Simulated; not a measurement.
# FeO3Sr, PBEsol +U: a self-consistent calculation at fixed positions

Program: an electronic-structure code (development build), plane waves with its own PAW datasets. The cell is a known structure type with other elements put in, at an estimated volume. It was generated, and needn't be a real material.

## Input

Lengths are in Å, energies in eV and positions fractional. Keys for the starting density, mixing and convergence are left out.

```yaml
crystal:
  lattice:
    - [3.8692656, 0.0, 0.0]
    - [0.0, 3.8692656, 0.0]
    - [0.0, 0.0, 3.8692656]
  atoms:
    - { symbol: Fe, position: [0.0, 0.0, 0.0], spin: 4.0 }
    - { symbol: O, position: [0.5, 0.0, 0.0] }
    - { symbol: O, position: [0.0, 0.5, 0.0] }
    - { symbol: O, position: [0.0, 0.0, 0.5] }
    - { symbol: Sr, position: [0.5, 0.5, 0.5] }
kpoints:
  mp_grid: { grid: [5, 5, 5], shift: [0.0, 0.0, 0.0] }
magnetization:
  spin_polarized: true
scf:
  occupations: { method: fermi_dirac }
hamiltonian:
  pseudopotentials: { kind: paw }
  xc: pbesol
  hubbard:
    projectors: all-electron-ortho-atomic
    sites: [{ species: Fe, l: d, u_eff: 3.73 }]
basis:
  ecutwfc: 420
```

## Result

- Free energy: -9623.8625 eV per cell, -1924.7725 eV per atom (its zero depends on the PAW datasets)
- Energy extrapolated to zero smearing: -9623.8391 eV per cell
- Valence electrons: 44
- k-points at the start of the run: 10
- Spin: collinear
- Total spin moment of the cell: about 4.1 μB

Electrons near each atom are the smooth valence density's integral over a sphere (radii in Å: Fe 1.40, O 0.95, Sr 1.40). The spheres may overlap, only waves up to 11 Å⁻¹ are summed, and the values aren't ionic charges. The spin moments are the program's own, from other spheres that don't overlap.

| Atom | Electrons | Spin moment, μB |
|---|---|---|
| Fe 1 | 16.46 | 3.41 |
| O 2 | 5.66 | 0.09 |
| O 3 | 5.66 | 0.09 |
| O 4 | 5.66 | 0.09 |
| Sr 5 | 8.05 | 0.01 |

Eigenvalues of the Hubbard occupation matrices (spin up; spin down):

- Fe 1 3d: 0.88 0.88 1.00 1.00 1.00; 0.19 0.19 0.19 0.30 0.30

Long-wave Fourier components of the smooth valence density, as its integral over the cell times exp(-iG·r), in electrons:

| h k l | d, Å | Re | Im |
|---|---|---|---|
| 0 0 1 | 3.869 | 11.6 | 0.00 |
| 0 1 0 | 3.869 | 11.6 | 0.00 |
| 1 0 0 | 3.869 | 11.6 | 0.00 |
| 0 1 1 | 2.736 | 10.4 | 0.00 |
| 0 1 -1 | 2.736 | 10.4 | 0.00 |
| 1 0 1 | 2.736 | 10.4 | 0.00 |
| 1 0 -1 | 2.736 | 10.4 | 0.00 |
| 1 1 0 | 2.736 | 10.4 | 0.00 |
| 1 -1 0 | 2.736 | 10.4 | 0.00 |
| 1 1 1 | 2.234 | -4.18 | 0.00 |
| 1 1 -1 | 2.234 | -4.18 | 0.00 |
| 1 -1 1 | 2.234 | -4.18 | 0.00 |
| 1 -1 -1 | 2.234 | -4.18 | 0.00 |
| 0 0 2 | 1.935 | 18.7 | 0.00 |

This state isn't known to be the ground state.
